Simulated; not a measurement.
# Mn2S4K4, a composed functional: a self-consistent calculation at fixed positions

Program: an electronic-structure code (development build), plane waves with its own PAW datasets. The cell matches entry 1539891 of the Crystallography Open Database, at 1.026 times its volume per atom.

## Input

Lengths are in Å, energies in eV and positions fractional. Keys for the starting density, mixing and convergence are left out.

```yaml
crystal:
  lattice:
    - [0.0, 0.0, 6.232288]
    - [6.991782, 0.0, 0.0]
    - [3.495891, 6.372487, -3.116144]
  atoms:
    - { symbol: Mn, position: [0.25, 0.0, 0.0] }
    - { symbol: Mn, position: [0.75, 0.0, 0.0] }
    - { symbol: S, position: [0.8965, 0.2988, 0.793] }
    - { symbol: S, position: [0.1035, 0.7012, 0.207] }
    - { symbol: S, position: [0.6035, 0.0918, 0.207] }
    - { symbol: S, position: [0.3965, 0.9082, 0.793] }
    - { symbol: K, position: [0.1478, 0.1972, 0.2956] }
    - { symbol: K, position: [0.8522, 0.8028, 0.7044] }
    - { symbol: K, position: [0.3522, 0.4928, 0.7044] }
    - { symbol: K, position: [0.6478, 0.5072, 0.2956] }
kpoints:
  mp_grid: { grid: [2, 2, 2], shift: [0, 0, 0] }
magnetization:
  spin_polarized: false
scf:
  occupations: { method: fermi_dirac }
hamiltonian:
  pseudopotentials: { kind: paw }
  xc: { preset: r2scan0, exx: 0.228 }
basis:
  ecutwfc: 500
```

## Result

The hybrid ran on the mesh above. Its free energy and density were then corrected to a 3×3×3 mesh, by adding the change that an r2SCAN run showed between the two meshes.

- Free energy: -17601.0035 eV per cell, -1760.1003 eV per atom (its zero depends on the PAW datasets)
- Valence electrons: 90
- k-points at the start of the run: 5
- Spin: not polarised

Electrons near each atom are the smooth valence density's integral over a sphere (radii in Å: Mn 1.40, S 1.32, K 1.40). The spheres may overlap, only waves up to 11 Å⁻¹ are summed, and the values aren't ionic charges.

| Atom | Electrons |
|---|---|
| Mn 1 | 14.21 |
| Mn 2 | 14.21 |
| S 3 | 5.33 |
| S 4 | 5.33 |
| S 5 | 5.33 |
| S 6 | 5.33 |
| K 7 | 7.83 |
| K 8 | 7.83 |
| K 9 | 7.83 |
| K 10 | 7.83 |

Long-wave Fourier components of the smooth valence density, as its integral over the cell times exp(-iG·r), in electrons:

| h k l | d, Å | Re | Im |
|---|---|---|---|
| 0 0 1 | 6.372 | 24.2 | 0.00 |
| 0 1 0 | 6.130 | 22.4 | 0.00 |
| 0 1 1 | 6.130 | 22.4 | 0.00 |
| 1 1 1 | 3.757 | -5.55 | 0.00 |
| 1 1 -1 | 3.757 | 5.55 | 0.00 |
| 1 -1 0 | 3.757 | 5.55 | 0.00 |
| 1 -1 -2 | 3.757 | -5.55 | 0.00 |
| 0 1 2 | 3.631 | 33.2 | 0.00 |
| 0 1 -1 | 3.631 | 33.2 | 0.00 |
| 0 2 1 | 3.496 | 3.53 | 0.00 |
| 0 0 2 | 3.186 | -6.56 | 0.00 |
| 2 0 -1 | 3.116 | 11.2 | 0.00 |
| 0 2 0 | 3.065 | 20.7 | 0.00 |
| 0 2 2 | 3.065 | 20.7 | 0.00 |

This state isn't known to be the ground state.
